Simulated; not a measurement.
# Pb2Pd2O4, r2SCAN with spin-orbit coupling: a self-consistent calculation at fixed positions

Program: an electronic-structure code (development build), plane waves with its own PAW datasets. The cell is strained, with displaced atoms. It was generated, and needn't be a real material.

## Input

Lengths are in Å, energies in eV and positions fractional. Keys for the starting density, mixing and convergence are left out.

```yaml
crystal:
  lattice:
    - [0.092394, 0.045371, 4.672741]
    - [4.788834, -2.628087, 2.403558]
    - [4.75595, 2.731136, -2.215994]
  atoms:
    - { symbol: Pb, position: [0.996225, 0.757135, 0.248529] }
    - { symbol: Pb, position: [0.967664, 0.245953, 0.747218] }
    - { symbol: Pd, position: [0.521575, 0.995447, 0.505245], spin: 1, spin_axis: [0.80403, 0.46172, -0.37463] }
    - { symbol: Pd, position: [0.528874, 0.466775, 0.009599], spin: 1, spin_axis: [0.80403, 0.46172, -0.37463] }
    - { symbol: O, position: [0.972255, 0.383555, 0.340604] }
    - { symbol: O, position: [0.486635, 0.157527, 0.146701] }
    - { symbol: O, position: [0.015229, 0.643223, 0.643618] }
    - { symbol: O, position: [0.490256, 0.865382, 0.835877] }
kpoints:
  mp_grid: { grid: [5, 4, 4], shift: [0.5, 0.0, 0.0] }
magnetization:
  noncollinear: true
  spin_orbit: true
scf:
  occupations: { method: fermi_dirac }
hamiltonian:
  pseudopotentials: { kind: paw_fr }
  xc: r2scan
basis:
  ecutwfc: 500
```

## Result

- Free energy: -40001.9955 eV per cell, -5000.2494 eV per atom (its zero depends on the PAW datasets)
- Energy extrapolated to zero smearing: -40001.9895 eV per cell
- Valence electrons: 88
- k-points at the start of the run: 80
- Spin: spinor wavefunctions, with every site's spin moment under 0.01 μB

Electrons near each atom are the smooth valence density's integral over a sphere (radii in Å: Pb 1.40, Pd 1.40, O 0.95). The spheres may overlap, only waves up to 11 Å⁻¹ are summed, and the values aren't ionic charges.

| Atom | Electrons |
|---|---|
| Pb 1 | 12.10 |
| Pb 2 | 11.98 |
| Pd 3 | 17.58 |
| Pd 4 | 17.53 |
| O 5 | 5.68 |
| O 6 | 5.75 |
| O 7 | 5.69 |
| O 8 | 5.67 |

Long-wave Fourier components of the smooth valence density, as the integral over the cell of the density times exp(-iG·r), in electrons:

| h k l | d, Å | Re | Im |
|---|---|---|---|
| 0 1 1 | 4.769 | -14.1 | -1.91 |
| 0 0 1 | 4.744 | -0.28 | -0.38 |
| 0 1 0 | 4.659 | 0.22 | -2.47 |
| 1 1 0 | 4.260 | -9.77 | 2.43 |
| 1 0 -1 | 4.130 | -10.9 | 0.45 |
| 1 0 0 | 3.566 | -8.44 | 5.74 |
| 1 1 -1 | 3.500 | 8.67 | -1.73 |
| 1 1 1 | 2.918 | 36.7 | -0.14 |
| 1 2 0 | 2.843 | -35.2 | -2.93 |
| 1 0 -2 | 2.801 | -34.0 | 0.28 |
| 1 -1 -1 | 2.798 | 37.2 | -3.19 |
| 0 1 2 | 2.766 | -0.95 | -1.59 |
| 0 2 1 | 2.715 | -0.54 | 3.35 |
| 0 1 -1 | 2.701 | -17.9 | -5.34 |

This state isn't known to be the ground state.
